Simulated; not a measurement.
# Cu4O4K4, PBE +U: a self-consistent calculation at fixed positions

Program: an electronic-structure code (development build), plane waves with its own PAW datasets. The cell matches entry 1536952 of the Crystallography Open Database, at 1.033 times its volume per atom.

## Input

Lengths are in Å, energies in eV and positions fractional. Keys for the starting density, mixing and convergence are left out.

```yaml
crystal:
  lattice:
    - [-4.72540992, 4.72540992, 2.74932941]
    - [4.72540992, -4.72540992, 2.74932941]
    - [4.72540992, 4.72540992, -2.74932941]
  atoms:
    - { symbol: Cu, position: [0.1398, 0.1398, 0.2796] }
    - { symbol: Cu, position: [0.1398, 0.8602, 0.0] }
    - { symbol: Cu, position: [0.8602, 0.8602, 0.7204] }
    - { symbol: Cu, position: [0.8602, 0.1398, 0.0] }
    - { symbol: O, position: [0.0, 0.2788, 0.2788] }
    - { symbol: O, position: [0.2788, 0.0, 0.2788] }
    - { symbol: O, position: [0.0, 0.7212, 0.7212] }
    - { symbol: O, position: [0.7212, 0.0, 0.7212] }
    - { symbol: K, position: [0.5, 0.1866, 0.6866] }
    - { symbol: K, position: [0.1866, 0.5, 0.6866] }
    - { symbol: K, position: [0.5, 0.8134, 0.3134] }
    - { symbol: K, position: [0.8134, 0.5, 0.3134] }
kpoints:
  mp_grid: { grid: [4, 4, 3], shift: [0.5, 0.5, 0.5] }
magnetization:
  spin_polarized: true
scf:
  occupations: { method: fermi_dirac, width: 0.0134 }
hamiltonian:
  pseudopotentials: { kind: paw }
  xc: pbe
  hubbard:
    projectors: all-electron-ortho-atomic
    sites: [{ species: Cu, l: d, u_eff: 1.67 }]
basis:
  ecutwfc: 420
```

## Result

- Free energy: -34922.5225 eV per cell, -2910.2102 eV per atom (its zero depends on the PAW datasets)
- Energy extrapolated to zero smearing: -34922.5225 eV per cell
- Valence electrons: 136
- k-points at the start of the run: 16
- Spin: collinear, with every site's spin moment under 0.01 μB

Electrons near each atom are the smooth valence density's integral over a sphere (radii in Å: Cu 1.40, O 0.95, K 1.40). The spheres may overlap, only waves up to 11 Å⁻¹ are summed, and the values aren't ionic charges.

| Atom | Electrons |
|---|---|
| Cu 1 | 19.00 |
| Cu 2 | 19.00 |
| Cu 3 | 19.00 |
| Cu 4 | 19.00 |
| O 5 | 5.63 |
| O 6 | 5.63 |
| O 7 | 5.63 |
| O 8 | 5.63 |
| K 9 | 7.85 |
| K 10 | 7.85 |
| K 11 | 7.85 |
| K 12 | 7.85 |

Long-wave Fourier components of the smooth valence density, as the integral over the cell of the density times exp(-iG·r), in electrons:

| h k l | d, Å | Re | Im |
|---|---|---|---|
| 0 0 1 | 6.683 | 12.9 | 0.00 |
| 1 -1 0 | 6.683 | 12.9 | 0.00 |
| 0 1 0 | 4.753 | 43.9 | 0.00 |
| 0 1 -1 | 4.753 | 43.9 | 0.00 |
| 1 0 0 | 4.753 | 43.9 | 0.00 |
| 1 0 -1 | 4.753 | 43.9 | 0.00 |
| 1 -1 -1 | 4.725 | -7.70 | 0.00 |
| 1 -1 1 | 4.725 | -7.70 | 0.00 |
| 0 1 1 | 3.351 | -5.85 | 0.00 |
| 1 0 1 | 3.351 | -5.85 | 0.00 |
| 1 0 -2 | 3.351 | -5.85 | 0.00 |
| 1 -2 0 | 3.351 | -5.85 | 0.00 |
| 1 -2 1 | 3.351 | -5.85 | 0.00 |
| 2 -1 0 | 3.351 | -5.85 | 0.00 |

This state isn't known to be the ground state.
